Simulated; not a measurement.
# SiV3, PBE: a self-consistent calculation at fixed positions

Program: an electronic-structure code (development build), plane waves with its own PAW datasets. The cell is a known structure type with other elements put in, at an estimated volume. It was generated, and needn't be a real material.

## Input

Lengths are in Å, energies in eV and positions fractional. Keys for the starting density, mixing and convergence are left out.

```yaml
crystal:
  lattice:
    - [4.759747, 0.0, 0.0]
    - [0.0, 4.759747, 0.0]
    - [0.0, 0.0, 4.759747]
  atoms:
    - { symbol: Si, position: [0.0, 0.0, 0.0] }
    - { symbol: V, position: [0.5, 0.0, 0.5] }
    - { symbol: V, position: [0.0, 0.5, 0.5] }
    - { symbol: V, position: [0.5, 0.5, 0.0] }
kpoints:
  mp_grid: { grid: [4, 4, 4], shift: [0.5, 0.5, 0.5] }
magnetization:
  spin_polarized: false
scf:
  occupations: { method: fermi_dirac }
  lower_state_search: "off"
hamiltonian:
  pseudopotentials: { kind: paw }
  xc: pbe
basis:
  ecutwfc: 420
```

## Result

- Free energy: -9365.0529 eV per cell, -2341.2632 eV per atom (its zero depends on the PAW datasets)
- Energy extrapolated to zero smearing: -9364.8803 eV per cell
- Valence electrons: 43
- k-points at the start of the run: 4
- Spin: not polarised

Electrons near each atom are the smooth valence density's integral over a sphere (radii in Å: Si 1.40, V 1.40). The spheres may overlap, only waves up to 11 Å⁻¹ are summed, and the values aren't ionic charges.

| Atom | Electrons |
|---|---|
| Si 1 | 2.69 |
| V 2 | 11.44 |
| V 3 | 11.44 |
| V 4 | 11.44 |

Long-wave Fourier components of the smooth valence density, as its integral over the cell times exp(-iG·r), in electrons:

| h k l | d, Å | Re | Im |
|---|---|---|---|
| 0 0 1 | 4.760 | -8.23 | 0.00 |
| 0 1 0 | 4.760 | -8.23 | 0.00 |
| 1 0 0 | 4.760 | -8.23 | 0.00 |
| 0 1 1 | 3.366 | -7.46 | 0.00 |
| 0 1 -1 | 3.366 | -7.46 | 0.00 |
| 1 0 1 | 3.366 | -7.46 | 0.00 |
| 1 0 -1 | 3.366 | -7.46 | 0.00 |
| 1 1 0 | 3.366 | -7.46 | 0.00 |
| 1 -1 0 | 3.366 | -7.46 | 0.00 |
| 1 1 1 | 2.748 | 23.7 | 0.00 |
| 1 1 -1 | 2.748 | 23.7 | 0.00 |
| 1 -1 1 | 2.748 | 23.7 | 0.00 |
| 1 -1 -1 | 2.748 | 23.7 | 0.00 |
| 0 0 2 | 2.380 | 20.7 | 0.00 |

This state isn't known to be the ground state.
